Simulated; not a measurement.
# Sn4Te4Sc4, r2SCAN: a self-consistent calculation at fixed positions

Program: an electronic-structure code (development build), plane waves with its own PAW datasets. The cell is a known structure type with other elements put in, at an estimated volume. It was generated, and needn't be a real material.

## Input

Lengths are in Å, energies in eV and positions fractional. Keys for the starting density, mixing and convergence are left out.

```yaml
crystal:
  lattice:
    - [7.491465, 0.0, 0.0]
    - [0.0, 4.899701, 0.0]
    - [0.0, 0.0, 8.521612]
  atoms:
    - { symbol: Sn, position: [0.2161, 0.25, 0.592] }
    - { symbol: Sn, position: [0.2839, 0.75, 0.092] }
    - { symbol: Sn, position: [0.7161, 0.25, 0.908] }
    - { symbol: Sn, position: [0.7839, 0.75, 0.408] }
    - { symbol: Te, position: [0.802, 0.25, 0.569] }
    - { symbol: Te, position: [0.698, 0.75, 0.069] }
    - { symbol: Te, position: [0.302, 0.25, 0.931] }
    - { symbol: Te, position: [0.198, 0.75, 0.431] }
    - { symbol: Sc, position: [0.538, 0.25, 0.285] }
    - { symbol: Sc, position: [0.962, 0.75, 0.785] }
    - { symbol: Sc, position: [0.038, 0.25, 0.215] }
    - { symbol: Sc, position: [0.462, 0.75, 0.715] }
kpoints:
  mp_grid: { grid: [3, 4, 2], shift: [0.5, 0.0, 0.0] }
magnetization:
  spin_polarized: false
scf:
  occupations: { method: fermi_dirac }
  lower_state_search: "off"
hamiltonian:
  pseudopotentials: { kind: paw }
  xc: r2scan
basis:
  ecutwfc: 500
```

## Result

- Free energy: -60695.6221 eV per cell, -5057.9685 eV per atom (its zero depends on the PAW datasets)
- Energy extrapolated to zero smearing: -60695.4497 eV per cell
- Valence electrons: 164
- k-points at the start of the run: 12
- Spin: not polarised

Electrons near each atom are the smooth valence density's integral over a sphere (radii in Å: Sn 1.40, Te 1.40, Sc 1.40). The spheres may overlap, only waves up to 11 Å⁻¹ are summed, and the values aren't ionic charges.

| Atom | Electrons |
|---|---|
| Sn 1 | 12.35 |
| Sn 2 | 12.35 |
| Sn 3 | 12.35 |
| Sn 4 | 12.35 |
| Te 5 | 14.18 |
| Te 6 | 14.18 |
| Te 7 | 14.18 |
| Te 8 | 14.18 |
| Sc 9 | 9.29 |
| Sc 10 | 9.29 |
| Sc 11 | 9.29 |
| Sc 12 | 9.29 |

Long-wave Fourier components of the smooth valence density, as its integral over the cell times exp(-iG·r), in electrons:

| h k l | d, Å | Re | Im |
|---|---|---|---|
| 1 0 1 | 5.626 | -16.3 | 0.00 |
| 1 0 -1 | 5.626 | -16.3 | 0.00 |
| 0 0 2 | 4.261 | 19.0 | 0.00 |
| 0 1 1 | 4.248 | 11.8 | 0.00 |
| 0 1 -1 | 4.248 | -11.8 | 0.00 |
| 2 0 0 | 3.746 | -44.4 | 0.00 |
| 1 0 2 | 3.704 | -5.51 | 0.00 |
| 1 0 -2 | 3.704 | 5.51 | 0.00 |
| 1 1 1 | 3.695 | -8.00 | 0.00 |
| 1 1 -1 | 3.695 | -8.00 | 0.00 |
| 1 -1 1 | 3.695 | 8.00 | 0.00 |
| 1 -1 -1 | 3.695 | 8.00 | 0.00 |
| 2 0 1 | 3.429 | -15.1 | 0.00 |
| 2 0 -1 | 3.429 | 15.1 | 0.00 |

This state isn't known to be the ground state.
